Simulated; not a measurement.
# Si2Ni, r2SCAN: a self-consistent calculation at fixed positions

Program: an electronic-structure code (development build), plane waves with its own PAW datasets. The cell is strained, with displaced atoms. It was generated, and needn't be a real material.

## Input

Lengths are in Å, energies in eV and positions fractional. Keys for the starting density, mixing and convergence are left out.

```yaml
crystal:
  lattice:
    - [-0.028182, 2.720086, 2.713315]
    - [2.678873, -0.023942, 2.709075]
    - [2.712098, 2.749071, -0.057167]
  atoms:
    - { symbol: Si, position: [0.242852, 0.24355, 0.255149] }
    - { symbol: Si, position: [0.766679, 0.725592, 0.755722] }
    - { symbol: Ni, position: [0.002461, 0.998372, 0.994222] }
kpoints:
  mp_grid: { grid: [6, 6, 6], shift: [0.0, 0.5, 0.5] }
magnetization:
  spin_polarized: false
scf:
  occupations: { method: fermi_dirac }
  lower_state_search: "off"
hamiltonian:
  pseudopotentials: { kind: paw }
  xc: r2scan
basis:
  ecutwfc: 500
```

## Result

- Free energy: -7124.4119 eV per cell, -2374.8040 eV per atom (its zero depends on the PAW datasets)
- Energy extrapolated to zero smearing: -7124.3955 eV per cell
- Valence electrons: 26
- k-points at the start of the run: 108
- Spin: not polarised

Electrons near each atom are the smooth valence density's integral over a sphere (radii in Å: Si 1.40, Ni 1.38). The spheres may overlap, only waves up to 11 Å⁻¹ are summed, and the values aren't ionic charges.

| Atom | Electrons |
|---|---|
| Si 1 | 3.56 |
| Si 2 | 3.57 |
| Ni 3 | 18.49 |

Long-wave Fourier components of the smooth valence density, as its integral over the cell times exp(-iG·r), in electrons:

| h k l | d, Å | Re | Im |
|---|---|---|---|
| 0 0 1 | 3.200 | 14.1 | 0.52 |
| 1 0 0 | 3.156 | 14.2 | -0.22 |
| 0 1 0 | 3.148 | 13.9 | 0.12 |
| 1 1 1 | 3.112 | 13.9 | 0.43 |
| 1 0 1 | 2.746 | 11.5 | 0.38 |
| 1 1 0 | 2.739 | 11.5 | -0.18 |
| 0 1 1 | 2.709 | 11.5 | 0.51 |
| 0 1 -1 | 1.958 | 10.1 | -0.28 |
| 1 0 -1 | 1.948 | 10.1 | -0.53 |
| 1 1 2 | 1.930 | 9.92 | 0.68 |
| 1 -1 0 | 1.927 | 9.93 | -0.24 |
| 2 1 1 | 1.921 | 9.91 | 0.16 |
| 1 2 1 | 1.905 | 9.76 | 0.39 |
| 1 1 -1 | 1.670 | 8.67 | -0.37 |

This state isn't known to be the ground state.
